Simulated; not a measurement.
# Nd2Cu2Si2, PBE: a self-consistent calculation at fixed positions

Program: an electronic-structure code (development build), plane waves with its own PAW datasets. The cell is a crystal's, with a point defect. It was generated, and needn't be a real material.

## Input

Lengths are in Å, energies in eV and positions fractional. Keys for the starting density, mixing and convergence are left out.

```yaml
crystal:
  lattice:
    - [4.358704, -0.137157, 0.054389]
    - [-2.298133, 3.666449, -0.073604]
    - [0.101052, -0.099565, 7.940671]
  atoms:
    - { symbol: Nd, position: [0.107464, 0.047126, 0.011506] }
    - { symbol: Nd, position: [0.005966, 0.03978, 0.507039] }
    - { symbol: Cu, position: [0.23651, 0.568223, 0.251156] }
    - { symbol: Cu, position: [0.699566, 0.355412, 0.753051] }
    - { symbol: Si, position: [0.345775, 0.718088, 0.722244] }
    - { symbol: Si, position: [0.691142, 0.3745, 0.267789] }
kpoints:
  mp_grid: { grid: [5, 5, 3], shift: [0.5, 0.5, 0.5] }
magnetization:
  spin_polarized: false
scf:
  occupations: { method: fermi_dirac }
  lower_state_search: "off"
hamiltonian:
  pseudopotentials: { kind: paw }
  xc: pbe
basis:
  ecutwfc: 420
```

## Result

- Free energy: -29182.8298 eV per cell, -4863.8050 eV per atom (its zero depends on the PAW datasets)
- Energy extrapolated to zero smearing: -29182.2084 eV per cell
- Valence electrons: 74
- k-points at the start of the run: 38
- Spin: not polarised

Electrons near each atom are the smooth valence density's integral over a sphere (radii in Å: Nd 1.40, Cu 1.40, Si 1.40). The spheres may overlap, only waves up to 11 Å⁻¹ are summed, and the values aren't ionic charges.

| Atom | Electrons |
|---|---|
| Nd 1 | 11.51 |
| Nd 2 | 11.56 |
| Cu 3 | 18.85 |
| Cu 4 | 18.69 |
| Si 5 | 3.41 |
| Si 6 | 3.64 |

Long-wave Fourier components of the smooth valence density, as the integral over the cell of the density times exp(-iG·r), in electrons:

| h k l | d, Å | Re | Im |
|---|---|---|---|
| 0 0 1 | 7.937 | -0.81 | -0.38 |
| 0 0 2 | 3.969 | -18.8 | -1.47 |
| 1 -1 0 | 3.832 | -2.76 | -1.10 |
| 1 0 0 | 3.620 | 9.18 | -5.89 |
| 0 1 0 | 3.592 | -10.1 | -9.74 |
| 1 -1 1 | 3.498 | 23.2 | -6.60 |
| 1 -1 -1 | 3.405 | -23.6 | -3.14 |
| 1 0 1 | 3.303 | -28.9 | -10.3 |
| 0 1 -1 | 3.302 | -15.8 | -5.76 |
| 1 0 -1 | 3.284 | 25.8 | 2.60 |
| 0 1 1 | 3.243 | 15.7 | 4.23 |
| 1 -1 2 | 2.805 | 27.4 | -2.92 |
| 1 -1 -2 | 2.711 | 25.6 | 0.29 |
| 0 1 -2 | 2.696 | 32.1 | 3.82 |

This state isn't known to be the ground state. Spin polarisation was switched off, and a magnetic state may lie much lower.
